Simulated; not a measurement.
# Cu4I8, a composed functional: a self-consistent calculation at fixed positions

Program: an electronic-structure code (development build), plane waves with its own PAW datasets. The cell is a known structure type with other elements put in, at an estimated volume. It was generated, and needn't be a real material.

## Input

Lengths are in Å, energies in eV and positions fractional. Keys for the starting density, mixing and convergence are left out.

```yaml
crystal:
  lattice:
    - [8.4796995, 0.0, 0.0]
    - [0.0, 4.23984975, 0.0]
    - [0.0, 0.0, 12.02766597]
  atoms:
    - { symbol: Cu, position: [0.0, 0.0, 0.0], spin: 1.0 }
    - { symbol: Cu, position: [0.5, 0.0, 0.0], spin: 1.0 }
    - { symbol: Cu, position: [0.25, 0.5, 0.5], spin: 1.0 }
    - { symbol: Cu, position: [0.75, 0.5, 0.5], spin: 1.0 }
    - { symbol: I, position: [0.0, 0.5, 0.139] }
    - { symbol: I, position: [0.5, 0.5, 0.139] }
    - { symbol: I, position: [0.0, 0.5, 0.639] }
    - { symbol: I, position: [0.5, 0.5, 0.639] }
    - { symbol: I, position: [0.25, 0.0, 0.361] }
    - { symbol: I, position: [0.75, 0.0, 0.361] }
    - { symbol: I, position: [0.25, 0.0, 0.861] }
    - { symbol: I, position: [0.75, 0.0, 0.861] }
kpoints:
  mp_grid: { grid: [2, 4, 2], shift: [0.0, 0.5, 0.5] }
magnetization:
  spin_polarized: true
scf:
  occupations: { method: fermi_dirac }
hamiltonian:
  pseudopotentials: { kind: paw }
  xc:
    exchange: { pbe: { weight: 1.0, kappa: 0.563, mu: 0.1405 } }
    correlation: { pbesol: 1.0 }
basis:
  ecutwfc: 420
```

## Result

- Free energy: -85943.5121 eV per cell, -7161.9593 eV per atom (its zero depends on the PAW datasets)
- Energy extrapolated to zero smearing: -85943.2545 eV per cell
- Valence electrons: 212
- k-points at the start of the run: 4
- Spin: collinear, with every site's spin moment under 0.01 μB

Electrons near each atom are the smooth valence density's integral over a sphere (radii in Å: Cu 1.40, I 1.40). The spheres may overlap, only waves up to 11 Å⁻¹ are summed, and the values aren't ionic charges.

| Atom | Electrons |
|---|---|
| Cu 1 | 18.25 |
| Cu 2 | 18.25 |
| Cu 3 | 18.25 |
| Cu 4 | 18.25 |
| I 5 | 15.00 |
| I 6 | 15.00 |
| I 7 | 15.00 |
| I 8 | 15.00 |
| I 9 | 15.00 |
| I 10 | 15.00 |
| I 11 | 15.00 |
| I 12 | 15.00 |

Long-wave Fourier components of the smooth valence density, as its integral over the cell times exp(-iG·r), in electrons:

| h k l | d, Å | Re | Im |
|---|---|---|---|
| 0 0 2 | 6.014 | 49.8 | 0.00 |
| 0 1 1 | 3.999 | 64.2 | 0.00 |
| 0 1 -1 | 3.999 | 64.2 | 0.00 |
| 2 0 1 | 3.999 | 64.2 | 0.00 |
| 2 0 -1 | 3.999 | 64.2 | 0.00 |
| 0 1 2 | 3.465 | 0.00 | 88.8 |
| 0 1 -2 | 3.465 | 0.00 | -88.8 |
| 2 0 2 | 3.465 | 0.00 | -88.8 |
| 2 0 -2 | 3.465 | 0.00 | 88.8 |
| 0 0 4 | 3.007 | -17.8 | 0.00 |
| 2 1 0 | 2.998 | -22.5 | 0.00 |
| 2 -1 0 | 2.998 | -22.5 | 0.00 |
| 0 1 3 | 2.913 | 57.4 | 0.00 |
| 0 1 -3 | 2.913 | 57.4 | 0.00 |

This state isn't known to be the ground state.
